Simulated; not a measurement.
# Au2Ag2Te4, r2SCAN: a self-consistent calculation at fixed positions

Program: an electronic-structure code (development build), plane waves with its own PAW datasets. The cell is strained, with displaced atoms. It was generated, and needn't be a real material.

## Input

Lengths are in Å, energies in eV and positions fractional. Keys for the starting density, mixing and convergence are left out.

```yaml
crystal:
  lattice:
    - [4.978068, 0.119167, -0.069781]
    - [0.102771, 4.330301, -0.025015]
    - [-0.096238, -0.041978, 7.549535]
  atoms:
    - { symbol: Au, position: [0.001515, 0.964437, 0.975709] }
    - { symbol: Au, position: [0.022787, 0.008478, 0.474938] }
    - { symbol: Ag, position: [0.492167, 0.511601, 0.994388] }
    - { symbol: Ag, position: [0.487015, 0.532371, 0.507689] }
    - { symbol: Te, position: [0.610689, 0.004448, 0.260533] }
    - { symbol: Te, position: [0.377077, 0.998468, 0.721716] }
    - { symbol: Te, position: [0.130105, 0.481873, 0.24764] }
    - { symbol: Te, position: [0.891823, 0.531457, 0.749581] }
kpoints:
  mp_grid: { grid: [4, 4, 3], shift: [0.5, 0.5, 0.0] }
magnetization:
  spin_polarized: false
scf:
  occupations: { method: fermi_dirac }
  lower_state_search: "off"
hamiltonian:
  pseudopotentials: { kind: paw }
  xc: r2scan
basis:
  ecutwfc: 500
```

## Result

- Free energy: -69510.0945 eV per cell, -8688.7618 eV per atom (its zero depends on the PAW datasets)
- Energy extrapolated to zero smearing: -69510.0393 eV per cell
- Valence electrons: 140
- k-points at the start of the run: 24
- Spin: not polarised

Electrons near each atom are the smooth valence density's integral over a sphere (radii in Å: Au 1.40, Ag 1.40, Te 1.40). The spheres may overlap, only waves up to 11 Å⁻¹ are summed, and the values aren't ionic charges.

| Atom | Electrons |
|---|---|
| Au 1 | 17.96 |
| Au 2 | 18.12 |
| Ag 3 | 18.13 |
| Ag 4 | 18.31 |
| Te 5 | 14.20 |
| Te 6 | 14.30 |
| Te 7 | 14.23 |
| Te 8 | 14.24 |

Long-wave Fourier components of the smooth valence density, as the integral over the cell of the density times exp(-iG·r), in electrons:

| h k l | d, Å | Re | Im |
|---|---|---|---|
| 0 0 1 | 7.547 | -3.29 | 1.20 |
| 1 0 0 | 4.973 | -1.17 | -6.50 |
| 0 1 0 | 4.326 | -0.79 | 7.50 |
| 1 0 -1 | 4.204 | 2.92 | 2.71 |
| 1 0 1 | 4.103 | 1.65 | 3.72 |
| 0 0 2 | 3.774 | 11.6 | 5.28 |
| 0 1 -1 | 3.770 | 1.17 | 3.18 |
| 0 1 1 | 3.737 | -7.97 | 0.56 |
| 1 1 0 | 3.343 | 20.3 | -0.32 |
| 1 -1 0 | 3.190 | 23.0 | 0.99 |
| 1 1 -1 | 3.086 | -21.3 | 6.68 |
| 1 0 -2 | 3.045 | -0.32 | -11.0 |
| 1 1 1 | 3.028 | 24.3 | 7.18 |
| 1 0 2 | 2.969 | -5.82 | 6.33 |

This state isn't known to be the ground state.
